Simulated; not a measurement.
# O2NaCuH, a composed functional: a self-consistent calculation at fixed positions

Program: an electronic-structure code (development build), plane waves with its own PAW datasets. The cell is a crystal's, with a point defect. It was generated, and needn't be a real material.

## Input

Lengths are in Å, energies in eV and positions fractional. Keys for the starting density, mixing and convergence are left out.

```yaml
crystal:
  lattice:
    - [3.009653, -0.072264, 0.007741]
    - [1.366475, 5.404386, 0.098071]
    - [1.513037, -0.013862, 3.450099]
  atoms:
    - { symbol: O, position: [0.434768, 0.221334, 0.92458] }
    - { symbol: O, position: [0.585601, 0.780173, 0.0356] }
    - { symbol: Na, position: [0.006929, 0.494323, 0.485082] }
    - { symbol: Cu, position: [0.031984, 0.990531, 0.998971] }
    - { symbol: H, position: [0.684561, 0.168765, 0.531078] }
kpoints:
  mp_grid: { grid: [7, 4, 5], shift: [0.5, 0.0, 0.5] }
magnetization:
  spin_polarized: false
scf:
  occupations: { method: fermi_dirac }
  lower_state_search: "off"
hamiltonian:
  pseudopotentials: { kind: paw }
  xc: { exchange: r2scan, correlation: pbe }
basis:
  ecutwfc: 500
```

## Result

- Free energy: -9270.2083 eV per cell, -1854.0417 eV per atom (its zero depends on the PAW datasets)
- Energy extrapolated to zero smearing: -9270.1676 eV per cell
- Valence electrons: 41
- k-points at the start of the run: 71
- Spin: not polarised

Electrons near each atom are the smooth valence density's integral over a sphere (radii in Å: O 0.95, Na 1.40, Cu 1.40, H 0.66). The spheres may overlap, only waves up to 11 Å⁻¹ are summed, and the values aren't ionic charges.

| Atom | Electrons |
|---|---|
| O 1 | 5.62 |
| O 2 | 5.64 |
| Na 3 | 8.30 |
| Cu 4 | 19.22 |
| H 5 | 0.54 |

Long-wave Fourier components of the smooth valence density, as the integral over the cell of the density times exp(-iG·r), in electrons:

| h k l | d, Å | Re | Im |
|---|---|---|---|
| 0 1 0 | 5.435 | 11.7 | 0.17 |
| 0 0 1 | 3.445 | 16.8 | 0.68 |
| 0 1 1 | 2.942 | 25.1 | 2.78 |
| 0 1 -1 | 2.879 | 18.8 | 0.99 |
| 0 2 0 | 2.717 | 12.0 | 1.77 |
| 1 0 0 | 2.701 | 12.3 | -2.03 |
| 1 0 1 | 2.700 | 1.56 | -3.75 |
| 1 1 1 | 2.654 | 12.5 | -2.09 |
| 1 1 0 | 2.632 | 2.46 | -1.19 |
| 1 -1 0 | 2.251 | 7.82 | -2.73 |
| 1 -1 1 | 2.236 | 22.2 | -2.78 |
| 1 2 1 | 2.159 | 8.53 | -1.43 |
| 0 2 1 | 2.159 | 1.69 | 0.21 |
| 1 2 0 | 2.135 | 22.2 | -1.25 |

This state isn't known to be the ground state.
